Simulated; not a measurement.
# Si8Os8Th4, a composed functional: a self-consistent calculation at fixed positions

Program: an electronic-structure code (development build), plane waves with its own PAW datasets. The cell is a crystal's, with a point defect. It was generated, and needn't be a real material.

## Input

Lengths are in Å, energies in eV and positions fractional. Keys for the starting density, mixing and convergence are left out.

```yaml
crystal:
  lattice:
    - [2.092058, 1.973393, 5.020174]
    - [6.572064, -2.097972, -5.093593]
    - [2.115424, 6.358884, -5.218205]
  atoms:
    - { symbol: Si, position: [0.214904, 0.151452, 0.304105] }
    - { symbol: Si, position: [0.695539, 0.630444, 0.317833] }
    - { symbol: Si, position: [0.987888, 0.404855, 0.812785] }
    - { symbol: Si, position: [0.479172, 0.922627, 0.812448] }
    - { symbol: Os, position: [0.551265, 0.113373, 0.173665] }
    - { symbol: Si, position: [0.032605, 0.587087, 0.18918] }
    - { symbol: Si, position: [0.284574, 0.367717, 0.682307] }
    - { symbol: Si, position: [0.788573, 0.836692, 0.695341] }
    - { symbol: Th, position: [0.006568, 0.999882, 0.003878] }
    - { symbol: Th, position: [0.472694, 0.509201, 0.987945] }
    - { symbol: Th, position: [0.725765, 0.260357, 0.496351] }
    - { symbol: Th, position: [0.268212, 0.754991, 0.500474] }
    - { symbol: Os, position: [0.171014, 0.061794, 0.61515] }
    - { symbol: Os, position: [0.70262, 0.569904, 0.616789] }
    - { symbol: Os, position: [0.925274, 0.302764, 0.125376] }
    - { symbol: Si, position: [0.428804, 0.816131, 0.134944] }
    - { symbol: Os, position: [0.560241, 0.194144, 0.868113] }
    - { symbol: Os, position: [0.063617, 0.69138, 0.870935] }
    - { symbol: Os, position: [0.295945, 0.43014, 0.375669] }
    - { symbol: Os, position: [0.789422, 0.92657, 0.386414] }
kpoints:
  mp_grid: { grid: [4, 3, 3], shift: [0.5, 0.0, 0.5] }
magnetization:
  spin_polarized: false
scf:
  occupations: { method: fermi_dirac }
  lower_state_search: "off"
hamiltonian:
  pseudopotentials: { kind: paw }
  xc:
    exchange: { pbe: { weight: 1.0, kappa: 0.471, mu: 0.1075 } }
    correlation: { pbe: { weight: 1.0, beta: 0.0571 } }
basis:
  ecutwfc: 420
```

## Result

- Free energy: -146659.5930 eV per cell, -7332.9797 eV per atom (its zero depends on the PAW datasets)
- Energy extrapolated to zero smearing: -146659.3876 eV per cell
- Valence electrons: 208
- k-points at the start of the run: 18
- Spin: not polarised

Electrons near each atom are the smooth valence density's integral over a sphere (radii in Å: Si 1.40, Os 1.40, Th 1.40). The spheres may overlap, only waves up to 11 Å⁻¹ are summed, and the values aren't ionic charges.

| Atom | Electrons |
|---|---|
| Si 1 | 3.79 |
| Si 2 | 3.76 |
| Si 3 | 3.80 |
| Si 4 | 3.67 |
| Os 5 | 15.37 |
| Si 6 | 3.74 |
| Si 7 | 3.79 |
| Si 8 | 4.00 |
| Th 9 | 8.49 |
| Th 10 | 8.52 |
| Th 11 | 8.52 |
| Th 12 | 8.52 |
| Os 13 | 14.87 |
| Os 14 | 14.99 |
| Os 15 | 15.19 |
| Si 16 | 3.44 |
| Os 17 | 15.02 |
| Os 18 | 14.96 |
| Os 19 | 15.05 |
| Os 20 | 14.96 |

Long-wave Fourier components of the smooth valence density, as its integral over the cell times exp(-iG·r), in electrons:

| h k l | d, Å | Re | Im |
|---|---|---|---|
| 0 0 1 | 7.858 | -5.36 | -1.40 |
| 0 1 0 | 7.648 | 3.69 | -17.3 |
| 0 1 1 | 6.724 | -13.7 | -16.6 |
| 1 0 0 | 5.462 | -1.01 | 7.26 |
| 1 -1 0 | 5.171 | -2.65 | -9.92 |
| 1 -1 -1 | 5.075 | -63.1 | -10.9 |
| 0 1 -1 | 4.742 | 15.2 | -6.33 |
| 1 0 -1 | 4.656 | -2.61 | -1.60 |
| 1 0 1 | 4.331 | 7.71 | 5.30 |
| 0 1 2 | 4.099 | -16.5 | 0.16 |
| 0 2 1 | 4.009 | 4.50 | -16.6 |
| 1 1 0 | 3.958 | 6.69 | 18.1 |
| 0 0 2 | 3.929 | 10.1 | 2.52 |
| 1 -2 -1 | 3.901 | 6.49 | -19.1 |

This state isn't known to be the ground state.
